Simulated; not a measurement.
# YTaBa2O6, PBE: a self-consistent calculation at fixed positions

Program: an electronic-structure code (development build), plane waves with its own PAW datasets. The cell is disordered. It was generated, and needn't be a real material.

## Input

Lengths are in Å, energies in eV and positions fractional. Keys for the starting density, mixing and convergence are left out.

```yaml
crystal:
  lattice:
    - [5.499892, -0.58749, -0.050366]
    - [-0.542191, 5.751363, -0.691091]
    - [0.153046, -0.417388, 5.404369]
  atoms:
    - { symbol: "Y", position: [0.790542, 0.417199, 0.053478] }
    - { symbol: Ta, position: [0.258237, 0.182199, 0.801951] }
    - { symbol: Ba, position: [0.325619, 0.555026, 0.432845] }
    - { symbol: Ba, position: [0.738144, 0.079695, 0.485437] }
    - { symbol: O, position: [0.078688, 0.174754, 0.181221] }
    - { symbol: O, position: [0.640187, 0.782328, 0.049553] }
    - { symbol: O, position: [0.130846, 0.760447, 0.123618] }
    - { symbol: O, position: [0.741833, 0.533683, 0.643459] }
    - { symbol: O, position: [0.929238, 0.934515, 0.987836] }
    - { symbol: O, position: [0.017021, 0.69668, 0.803871] }
kpoints:
  mp_grid: { grid: [4, 3, 4], shift: [0.5, 0.0, 0.5] }
magnetization:
  spin_polarized: false
scf:
  occupations: { method: fermi_dirac }
  lower_state_search: "off"
hamiltonian:
  pseudopotentials: { kind: paw }
  xc: pbe
basis:
  ecutwfc: 420
```

## Result

- Free energy: -29069.9864 eV per cell, -2906.9986 eV per atom (its zero depends on the PAW datasets)
- Energy extrapolated to zero smearing: -29069.8405 eV per cell
- Valence electrons: 80
- k-points at the start of the run: 24
- Spin: not polarised

Electrons near each atom are the smooth valence density's integral over a sphere (radii in Å: Y 1.40, Ta 1.40, Ba 1.40, O 0.95). The spheres may overlap, only waves up to 11 Å⁻¹ are summed, and the values aren't ionic charges.

| Atom | Electrons |
|---|---|
| Y 1 | 8.90 |
| Ta 2 | 10.98 |
| Ba 3 | 7.50 |
| Ba 4 | 7.52 |
| O 5 | 5.62 |
| O 6 | 5.47 |
| O 7 | 5.46 |
| O 8 | 5.51 |
| O 9 | 5.48 |
| O 10 | 5.45 |

Long-wave Fourier components of the smooth valence density, as the integral over the cell of the density times exp(-iG·r), in electrons:

| h k l | d, Å | Re | Im |
|---|---|---|---|
| 0 1 0 | 5.594 | -1.85 | 0.00 |
| 1 0 0 | 5.423 | 12.9 | 3.34 |
| 0 0 1 | 5.316 | 13.4 | 2.82 |
| 1 -1 0 | 4.340 | 8.74 | -5.08 |
| 0 1 -1 | 4.296 | 1.86 | 5.28 |
| 1 0 -1 | 3.819 | 9.79 | 2.06 |
| 1 0 1 | 3.774 | 12.1 | 0.60 |
| 1 -1 1 | 3.624 | 18.5 | -4.26 |
| 1 1 0 | 3.562 | 0.13 | -2.53 |
| 0 1 1 | 3.525 | 6.59 | 3.13 |
| 1 1 -1 | 3.159 | -1.72 | 4.29 |
| 1 -1 -1 | 3.150 | -6.96 | -11.8 |
| 0 2 0 | 2.797 | -4.79 | -7.25 |
| 1 1 1 | 2.793 | -4.16 | -13.2 |

This state isn't known to be the ground state.
